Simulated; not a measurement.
# Cl6B2Si, Hartree-Fock: a self-consistent calculation at fixed positions

Program: an electronic-structure code (development build), plane waves with its own PAW datasets. The cell is a crystal's, with a point defect. It was generated, and needn't be a real material.

## Input

Lengths are in Å, energies in eV and positions fractional. Keys for the starting density, mixing and convergence are left out.

```yaml
crystal:
  lattice:
    - [3.052999, 5.35528, -0.066937]
    - [-3.158748, 5.416335, -0.122474]
    - [0.059829, -0.11781, 7.098373]
  atoms:
    - { symbol: Cl, position: [0.057737, 0.311897, 0.241669] }
    - { symbol: Cl, position: [0.704456, 0.372957, 0.747698] }
    - { symbol: Cl, position: [0.609691, 0.065122, 0.259304] }
    - { symbol: Cl, position: [0.96329, 0.660663, 0.759513] }
    - { symbol: Cl, position: [0.331249, 0.625704, 0.269535] }
    - { symbol: Cl, position: [0.399155, 0.923955, 0.739311] }
    - { symbol: B, position: [0.339075, 0.319374, 0.241235] }
    - { symbol: B, position: [0.685153, 0.661697, 0.753241] }
    - { symbol: Si, position: [0.125878, 0.841003, 0.526602] }
kpoints:
  mp_grid: { grid: [2, 2, 2], shift: [0, 0, 0] }
magnetization:
  spin_polarized: false
scf:
  occupations: { method: fermi_dirac }
hamiltonian:
  pseudopotentials: { kind: paw }
  xc: hf
basis:
  ecutwfc: 420
```

## Result

The hybrid ran on the mesh above. Its free energy and density were then corrected to a 4×4×3 mesh, by adding the change that a PBE run showed between the two meshes.

- Free energy: -7317.6440 eV per cell, -813.0716 eV per atom (its zero depends on the PAW datasets)
- Valence electrons: 52
- k-points at the start of the run: 8
- Spin: not polarised

Electrons near each atom are the smooth valence density's integral over a sphere (radii in Å: Cl 1.28, B 1.15, Si 1.40). The spheres may overlap, only waves up to 11 Å⁻¹ are summed, and the values aren't ionic charges.

| Atom | Electrons |
|---|---|
| Cl 1 | 6.37 |
| Cl 2 | 6.40 |
| Cl 3 | 6.48 |
| Cl 4 | 6.48 |
| Cl 5 | 6.40 |
| Cl 6 | 6.47 |
| B 7 | 3.38 |
| B 8 | 3.60 |
| Si 9 | 3.17 |

Long-wave Fourier components of the smooth valence density, as its integral over the cell times exp(-iG·r), in electrons:

| h k l | d, Å | Re | Im |
|---|---|---|---|
| 0 0 1 | 7.094 | -3.93 | 0.70 |
| 0 1 0 | 5.425 | -3.55 | 1.86 |
| 1 1 0 | 5.383 | -2.13 | -0.80 |
| 1 0 0 | 5.335 | -2.38 | -1.71 |
| 0 1 -1 | 4.377 | 8.08 | -0.89 |
| 1 1 -1 | 4.360 | -11.3 | -0.41 |
| 1 0 -1 | 4.269 | 8.52 | 0.59 |
| 1 0 1 | 4.259 | -9.02 | 3.42 |
| 0 1 1 | 4.245 | -10.9 | -3.13 |
| 1 1 1 | 4.220 | 5.05 | -0.67 |
| 0 0 2 | 3.547 | -26.5 | 0.20 |
| 1 2 0 | 3.133 | -6.51 | 1.50 |
| 1 -1 0 | 3.105 | -9.05 | -0.41 |
| 2 1 0 | 3.082 | -4.39 | -0.69 |

This state isn't known to be the ground state.
